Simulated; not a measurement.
# Sn2As4Ga2, a composed functional: a self-consistent calculation at fixed positions

Program: an electronic-structure code (development build), plane waves with its own PAW datasets. The cell is a known structure type with other elements put in, then strained and with its atoms displaced. It was generated, and needn't be a real material.

## Input

Lengths are in Å, energies in eV and positions fractional. Keys for the starting density, mixing and convergence are left out.

```yaml
crystal:
  lattice:
    - [0.106124, 6.047607, 0.162443]
    - [6.111643, 0.106124, -0.023167]
    - [3.13205, 2.914423, -6.104015]
  atoms:
    - { symbol: Sn, position: [0.506431, 0.507957, 0.99436] }
    - { symbol: Sn, position: [0.24136, 0.759379, 0.494947] }
    - { symbol: As, position: [0.365148, 0.354769, 0.761351] }
    - { symbol: As, position: [0.63686, 0.122499, 0.253858] }
    - { symbol: As, position: [0.87859, 0.886098, 0.758882] }
    - { symbol: As, position: [0.121883, 0.620111, 0.234786] }
    - { symbol: Ga, position: [0.995602, 0.002618, 0.005491] }
    - { symbol: Ga, position: [0.748384, 0.255995, 0.498449] }
kpoints:
  mp_grid: { grid: [3, 4, 3], shift: [0.0, 0.5, 0.5] }
magnetization:
  spin_polarized: false
scf:
  occupations: { method: gaussian, width: 0.0357 }
  lower_state_search: "off"
hamiltonian:
  pseudopotentials: { kind: paw }
  xc: { exchange: r2scan, correlation: pbe }
basis:
  ecutwfc: 500
```

## Result

- Free energy: -39112.2581 eV per cell, -4889.0323 eV per atom (its zero depends on the PAW datasets)
- Energy extrapolated to zero smearing: -39112.2562 eV per cell
- Valence electrons: 114
- k-points at the start of the run: 18
- Spin: not polarised

Electrons near each atom are the smooth valence density's integral over a sphere (radii in Å: Sn 1.40, As 1.40, Ga 1.40). The spheres may overlap, only waves up to 11 Å⁻¹ are summed, and the values aren't ionic charges.

| Atom | Electrons |
|---|---|
| Sn 1 | 12.22 |
| Sn 2 | 12.16 |
| As 3 | 14.06 |
| As 4 | 14.09 |
| As 5 | 14.09 |
| As 6 | 14.09 |
| Ga 7 | 11.93 |
| Ga 8 | 11.84 |

Long-wave Fourier components of the smooth valence density, as its integral over the cell times exp(-iG·r), in electrons:

| h k l | d, Å | Re | Im |
|---|---|---|---|
| 0 0 1 | 6.167 | 2.66 | -0.46 |
| 1 0 0 | 5.541 | 2.09 | 0.73 |
| 0 1 1 | 5.494 | 0.28 | 2.27 |
| 0 1 0 | 5.455 | 1.89 | -1.42 |
| 1 0 1 | 5.313 | 1.82 | -1.33 |
| 1 1 1 | 4.372 | 0.01 | 0.22 |
| 1 -1 0 | 4.221 | 0.05 | -0.09 |
| 1 1 0 | 3.622 | 37.5 | 43.7 |
| 1 -1 -1 | 3.556 | 37.3 | -42.8 |
| 1 1 2 | 3.514 | 37.6 | -44.0 |
| 1 0 -1 | 3.486 | -0.06 | -0.37 |
| 0 1 2 | 3.425 | 1.02 | 1.83 |
| 1 -1 1 | 3.415 | 39.0 | 45.8 |
| 0 1 -1 | 3.397 | -1.90 | 0.70 |

This state isn't known to be the ground state.
